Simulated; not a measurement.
# Zn2Cr4S8, a composed functional: a self-consistent calculation at fixed positions

Program: an electronic-structure code (development build), plane waves with its own PAW datasets. The cell is a slab in vacuum. It was generated, and needn't be a real material.

## Input

Lengths are in Å, energies in eV and positions fractional. Keys for the starting density, mixing and convergence are left out.

```yaml
crystal:
  lattice:
    - [7.23756, 0.0, 0.0]
    - [-0.122295, -7.226464, 0.0]
    - [0.0, 0.0, 17.904367]
  atoms:
    - { symbol: Zn, position: [0.421593, 0.560512, 0.251092] }
    - { symbol: Zn, position: [0.425885, 0.06555, 0.110522] }
    - { symbol: Cr, position: [0.68872, 0.550857, 0.0402], spin: 3.0 }
    - { symbol: Cr, position: [0.919738, 0.296153, 0.175998], spin: 3.0 }
    - { symbol: Cr, position: [0.199922, 0.568228, 0.031475], spin: 3.0 }
    - { symbol: Cr, position: [0.92278, 0.791866, 0.179025], spin: 3.0 }
    - { symbol: S, position: [0.690282, 0.056123, 0.182158] }
    - { symbol: S, position: [0.932575, 0.792435, 0.038827] }
    - { symbol: S, position: [0.147725, 0.048284, 0.183333] }
    - { symbol: S, position: [0.935289, 0.312999, 0.040517] }
    - { symbol: S, position: [0.443989, 0.339384, 0.031897] }
    - { symbol: S, position: [0.149936, 0.557288, 0.176686] }
    - { symbol: S, position: [0.437912, 0.793115, 0.031499] }
    - { symbol: S, position: [0.688117, 0.550544, 0.175832] }
kpoints:
  mp_grid: { grid: [3, 3, 1], shift: [0.0, 0.5, 0.0] }
magnetization:
  spin_polarized: true
scf:
  occupations: { method: fermi_dirac }
hamiltonian:
  pseudopotentials: { kind: paw }
  xc: { exchange: { pbe: 0.63, slater: 0.37 }, correlation: pbe }
basis:
  ecutwfc: 420
```

## Result

- Free energy: -27024.2372 eV per cell, -1930.3027 eV per atom (its zero depends on the PAW datasets)
- Energy extrapolated to zero smearing: -27024.1009 eV per cell
- Valence electrons: 128
- k-points at the start of the run: 5
- Spin: collinear
- Total spin moment of the cell: about 12.0 μB

Electrons near each atom are the smooth valence density's integral over a sphere (radii in Å: Zn 1.40, Cr 1.40, S 1.32). The spheres may overlap, only waves up to 11 Å⁻¹ are summed, and the values aren't ionic charges. The spin moments are the program's own, from other spheres that don't overlap.

| Atom | Electrons | Spin moment, μB |
|---|---|---|
| Zn 1 | 10.99 | 0.11 |
| Zn 2 | 11.28 | 0.01 |
| Cr 3 | 13.15 | 2.69 |
| Cr 4 | 13.14 | 2.75 |
| Cr 5 | 13.01 | 2.85 |
| Cr 6 | 13.13 | 2.83 |
| S 7 | 5.28 | -0.10 |
| S 8 | 5.17 | -0.22 |
| S 9 | 5.25 | -0.12 |
| S 10 | 5.16 | -0.21 |
| S 11 | 5.29 | -0.13 |
| S 12 | 5.30 | -0.08 |
| S 13 | 5.24 | -0.15 |
| S 14 | 5.34 | -0.06 |

Long-wave Fourier components of the smooth valence density, as its integral over the cell times exp(-iG·r), in electrons:

| h k l | d, Å | Re | Im |
|---|---|---|---|
| 0 0 1 | 17.904 | 81.1 | -76.7 |
| 0 0 2 | 8.952 | 4.22 | -70.0 |
| 1 0 0 | 7.237 | 4.19 | 3.38 |
| 0 1 0 | 7.226 | -25.9 | 9.92 |
| 1 0 1 | 6.709 | 6.63 | -4.13 |
| 1 0 -1 | 6.709 | -2.22 | 8.26 |
| 0 1 1 | 6.701 | -13.9 | 15.7 |
| 0 1 -1 | 6.701 | -21.0 | -2.97 |
| 0 0 3 | 5.968 | -13.8 | -16.7 |
| 1 0 2 | 5.628 | -0.95 | -13.5 |
| 1 0 -2 | 5.628 | -15.0 | 5.15 |
| 0 1 2 | 5.623 | -11.1 | 5.76 |
| 0 1 -2 | 5.623 | -10.9 | 1.90 |
| 1 -1 0 | 5.157 | -0.49 | -0.49 |

This state isn't known to be the ground state.
